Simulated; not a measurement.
# CSH2, r2SCAN: a self-consistent calculation at fixed positions

Program: an electronic-structure code (development build), plane waves with its own PAW datasets. The system is an isolated atom, molecule or cluster in a periodic box.

## Input

Lengths are in Å, energies in eV and positions fractional. Keys for the starting density, mixing and convergence are left out.

```yaml
crystal:
  lattice:
    - [13.52741, 0.0, 0.0]
    - [0.0, 13.120677, 0.0]
    - [0.0, 0.0, 12.203036]
  atoms:
    - { symbol: C, position: [0.462610085, 0.494708813, 0.506597813] }
    - { symbol: S, position: [0.577535736, 0.494222197, 0.503998784] }
    - { symbol: H, position: [0.422464264, 0.435560389, 0.46831355] }
    - { symbol: H, position: [0.435798271, 0.564439611, 0.53168645] }
kpoints:
  mp_grid: { grid: [1, 1, 1], shift: [0.0, 0.0, 0.0] }
magnetization:
  spin_polarized: false
scf:
  occupations: { method: fermi_dirac }
  lower_state_search: "off"
hamiltonian:
  pseudopotentials: { kind: paw }
  xc: r2scan
basis:
  ecutwfc: 500
```

## Result

- Free energy: -1187.9103 eV per cell, -296.9776 eV per atom (its zero depends on the PAW datasets)
- Energy extrapolated to zero smearing: -1187.9103 eV per cell
- Valence electrons: 12
- k-points at the start of the run: 1
- Spin: not polarised

Electrons near each atom are the smooth valence density's integral over a sphere (radii in Å: C 1.06, S 1.32, H 0.66). The spheres may overlap, only waves up to 11 Å⁻¹ are summed, and the values aren't ionic charges.

| Atom | Electrons |
|---|---|
| C 1 | 4.54 |
| S 2 | 5.74 |
| H 3 | 0.91 |
| H 4 | 0.95 |

Long-wave Fourier components of the smooth valence density, as its integral over the cell times exp(-iG·r), in electrons:

| h k l | d, Å | Re | Im |
|---|---|---|---|
| 1 0 0 | 13.527 | -10.6 | 1.10 |
| 0 1 0 | 13.121 | -11.4 | -0.34 |
| 0 0 1 | 12.203 | -11.5 | 0.31 |
| 1 1 0 | 9.418 | 10.1 | -0.76 |
| 1 -1 0 | 9.418 | 10.1 | -1.34 |
| 1 0 1 | 9.061 | 10.1 | -1.30 |
| 1 0 -1 | 9.061 | 10.2 | -0.73 |
| 0 1 1 | 8.936 | 10.7 | 0.03 |
| 0 1 -1 | 8.936 | 11.0 | 0.63 |
| 1 1 1 | 7.456 | -9.53 | 1.00 |
| 1 1 -1 | 7.456 | -9.86 | 0.39 |
| 1 -1 1 | 7.456 | -9.70 | 1.50 |
| 1 -1 -1 | 7.456 | -9.52 | 1.01 |
| 2 0 0 | 6.764 | 7.18 | -1.40 |

This state isn't known to be the ground state.
